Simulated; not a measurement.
# TlKO6Li6, a composed functional: a self-consistent calculation at fixed positions

Program: an electronic-structure code (development build), plane waves with its own PAW datasets. The cell is a known structure type with other elements put in, at an estimated volume, with no exact symmetry. It was generated, and needn't be a real material.

## Input

Lengths are in Å, energies in eV and positions fractional. Keys for the starting density, mixing and convergence are left out.

```yaml
crystal:
  lattice:
    - [4.09911087, 2.37409746, 2.37303053]
    - [-4.08660982, 2.37809895, 2.34739626]
    - [0.00971605, -4.7375655, 2.34559245]
  atoms:
    - { symbol: Tl, position: [0.995427, 0.999801, 0.003145] }
    - { symbol: K, position: [0.497944, 0.500194, 0.499833] }
    - { symbol: O, position: [0.275584, 0.914675, 0.279317] }
    - { symbol: O, position: [0.27148, 0.27245, 0.905527] }
    - { symbol: O, position: [0.906045, 0.276493, 0.277277] }
    - { symbol: O, position: [0.71819, 0.085272, 0.713218] }
    - { symbol: O, position: [0.086861, 0.716758, 0.721135] }
    - { symbol: O, position: [0.717249, 0.720315, 0.090617] }
    - { symbol: Li, position: [0.658361, 0.341313, 0.995563] }
    - { symbol: Li, position: [0.004204, 0.650351, 0.344173] }
    - { symbol: Li, position: [0.343815, 0.999301, 0.655216] }
    - { symbol: Li, position: [0.348619, 0.65033, 0.005121] }
    - { symbol: Li, position: [0.999951, 0.346438, 0.653958] }
    - { symbol: Li, position: [0.649899, 0.001856, 0.351082] }
kpoints:
  mp_grid: { grid: [4, 4, 4], shift: [0.0, 0.5, 0.5] }
magnetization:
  spin_polarized: false
scf:
  occupations: { method: gaussian, width: 0.0276 }
  lower_state_search: "off"
hamiltonian:
  pseudopotentials: { kind: paw }
  xc: { exchange: r2scan, correlation: pbesol }
basis:
  ecutwfc: 500
```

## Result

- Free energy: -17677.0977 eV per cell, -1262.6498 eV per atom (its zero depends on the PAW datasets)
- Energy extrapolated to zero smearing: -17677.0968 eV per cell
- Valence electrons: 76
- k-points at the start of the run: 32
- Spin: not polarised

Electrons near each atom are the smooth valence density's integral over a sphere (radii in Å: Tl 1.40, K 1.40, O 0.95, Li 1.40). The spheres may overlap, only waves up to 11 Å⁻¹ are summed, and the values aren't ionic charges.

| Atom | Electrons |
|---|---|
| Tl 1 | 11.91 |
| K 2 | 7.88 |
| O 3 | 5.74 |
| O 4 | 5.73 |
| O 5 | 5.75 |
| O 6 | 5.74 |
| O 7 | 5.73 |
| O 8 | 5.73 |
| Li 9 | 4.11 |
| Li 10 | 4.14 |
| Li 11 | 4.21 |
| Li 12 | 4.15 |
| Li 13 | 4.25 |
| Li 14 | 4.30 |

Long-wave Fourier components of the smooth valence density, as its integral over the cell times exp(-iG·r), in electrons:

| h k l | d, Å | Re | Im |
|---|---|---|---|
| 1 0 0 | 5.024 | 7.80 | 0.25 |
| 0 0 1 | 5.003 | 7.31 | -0.11 |
| 0 1 0 | 4.999 | 7.95 | -0.18 |
| 0 1 -1 | 4.105 | 4.67 | 0.32 |
| 1 0 -1 | 4.102 | 4.94 | 0.19 |
| 1 -1 0 | 4.093 | 4.69 | 0.40 |
| 1 1 -1 | 3.182 | 13.4 | 0.31 |
| 1 -1 1 | 3.176 | 13.4 | 0.08 |
| 1 1 0 | 3.169 | 9.74 | -0.05 |
| 1 0 1 | 3.167 | 10.4 | 0.11 |
| 1 -1 -1 | 3.160 | 13.5 | 0.17 |
| 0 1 1 | 3.153 | 9.90 | -0.09 |
| 2 0 -1 | 2.515 | -12.3 | 0.04 |
| 2 0 0 | 2.512 | -0.93 | -0.32 |

This state isn't known to be the ground state.
